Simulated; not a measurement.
# Al2Os2, PBE: a self-consistent calculation at fixed positions

Program: an electronic-structure code (development build), plane waves with its own PAW datasets. The cell is a known structure type with other elements put in, then strained and with its atoms displaced. It was generated, and needn't be a real material.

## Input

Lengths are in Å, energies in eV and positions fractional. Keys for the starting density, mixing and convergence are left out.

```yaml
crystal:
  lattice:
    - [2.841706, 0.00377, 0.004141]
    - [-1.417588, 2.464502, 0.005478]
    - [-1.407294, 0.846493, 8.545699]
  atoms:
    - { symbol: Al, position: [0.365609, 0.653208, 0.116169] }
    - { symbol: Al, position: [0.592992, 0.366042, 0.876818] }
    - { symbol: Os, position: [0.85711, 0.114934, 0.633513] }
    - { symbol: Os, position: [0.110684, 0.853401, 0.379035] }
kpoints:
  mp_grid: { grid: [7, 7, 2], shift: [0.0, 0.5, 0.5] }
magnetization:
  spin_polarized: false
scf:
  occupations: { method: fermi_dirac }
  lower_state_search: "off"
hamiltonian:
  pseudopotentials: { kind: paw }
  xc: pbe
basis:
  ecutwfc: 420
```

## Result

- Free energy: -23844.1903 eV per cell, -5961.0476 eV per atom (its zero depends on the PAW datasets)
- Energy extrapolated to zero smearing: -23844.1463 eV per cell
- Valence electrons: 38
- k-points at the start of the run: 49
- Spin: not polarised

Electrons near each atom are the smooth valence density's integral over a sphere (radii in Å: Al 1.40, Os 1.40). The spheres may overlap, only waves up to 11 Å⁻¹ are summed, and the values aren't ionic charges.

| Atom | Electrons |
|---|---|
| Al 1 | 2.37 |
| Al 2 | 2.51 |
| Os 3 | 14.93 |
| Os 4 | 14.84 |

Long-wave Fourier components of the smooth valence density, as its integral over the cell times exp(-iG·r), in electrons:

| h k l | d, Å | Re | Im |
|---|---|---|---|
| 0 0 1 | 8.545 | -17.0 | 0.90 |
| 0 0 2 | 4.273 | -0.53 | 0.07 |
| 0 0 3 | 2.848 | 12.0 | -1.53 |
| 1 0 0 | 2.455 | 9.68 | 0.99 |
| 0 1 0 | 2.454 | 9.47 | 0.95 |
| 1 -1 -1 | 2.448 | 10.4 | 0.38 |
| 0 1 1 | 2.425 | 0.74 | 0.05 |
| 1 0 -1 | 2.418 | 0.33 | 0.04 |
| 1 -1 0 | 2.415 | -0.67 | 0.00 |
| 1 0 1 | 2.305 | -12.9 | -0.80 |
| 0 1 -1 | 2.297 | -12.7 | -1.78 |
| 1 -1 -2 | 2.297 | -12.7 | -1.04 |
| 0 1 2 | 2.228 | -9.24 | -0.19 |
| 1 -1 1 | 2.217 | -8.33 | 0.31 |

This state isn't known to be the ground state.
